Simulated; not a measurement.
# Li2InAu, r2SCAN: a self-consistent calculation at fixed positions

Program: an electronic-structure code (development build), plane waves with its own PAW datasets. The cell is a known structure type with other elements put in, then strained and with its atoms displaced. It was generated, and needn't be a real material.

## Input

Lengths are in Å, energies in eV and positions fractional. Keys for the starting density, mixing and convergence are left out.

```yaml
crystal:
  lattice:
    - [-0.000232, 3.185106, 3.179343]
    - [3.180038, -0.002187, 3.181298]
    - [3.178498, 3.185521, -0.000647]
  atoms:
    - { symbol: Li, position: [0.285014, 0.242842, 0.242804] }
    - { symbol: Li, position: [0.531743, 0.482069, 0.464838] }
    - { symbol: In, position: [0.998707, 0.997496, 0.995687] }
    - { symbol: Au, position: [0.746415, 0.743889, 0.755992] }
kpoints:
  mp_grid: { grid: [5, 5, 5], shift: [0.0, 0.0, 0.0] }
magnetization:
  spin_polarized: false
scf:
  occupations: { method: fermi_dirac }
  lower_state_search: "off"
hamiltonian:
  pseudopotentials: { kind: paw }
  xc: r2scan
basis:
  ecutwfc: 500
```

## Result

- Free energy: -19187.5556 eV per cell, -4796.8889 eV per atom (its zero depends on the PAW datasets)
- Energy extrapolated to zero smearing: -19187.5293 eV per cell
- Valence electrons: 38
- k-points at the start of the run: 63
- Spin: not polarised

Electrons near each atom are the smooth valence density's integral over a sphere (radii in Å: Li 1.40, In 1.40, Au 1.40). The spheres may overlap, only waves up to 11 Å⁻¹ are summed, and the values aren't ionic charges.

| Atom | Electrons |
|---|---|
| Li 1 | 2.79 |
| Li 2 | 2.84 |
| In 3 | 11.63 |
| Au 4 | 17.98 |

Long-wave Fourier components of the smooth valence density, as its integral over the cell times exp(-iG·r), in electrons:

| h k l | d, Å | Re | Im |
|---|---|---|---|
| 0 1 0 | 3.677 | 6.34 | 11.5 |
| 0 0 1 | 3.674 | 7.43 | 11.4 |
| 1 0 0 | 3.674 | 6.02 | 12.2 |
| 1 1 1 | 3.673 | 7.36 | -11.4 |
| 1 0 1 | 3.186 | -4.33 | 0.85 |
| 1 1 0 | 3.181 | -4.30 | -0.39 |
| 0 1 1 | 3.179 | -4.46 | 0.80 |
| 0 1 -1 | 2.252 | 17.0 | 0.41 |
| 1 -1 0 | 2.251 | 16.9 | -1.07 |
| 2 1 1 | 2.250 | 17.0 | 0.08 |
| 1 1 2 | 2.250 | 17.0 | 0.72 |
| 1 2 1 | 2.249 | 17.0 | 1.14 |
| 1 0 -1 | 2.248 | 16.8 | -0.65 |
| 1 -1 1 | 1.922 | 3.05 | 5.31 |

This state isn't known to be the ground state.
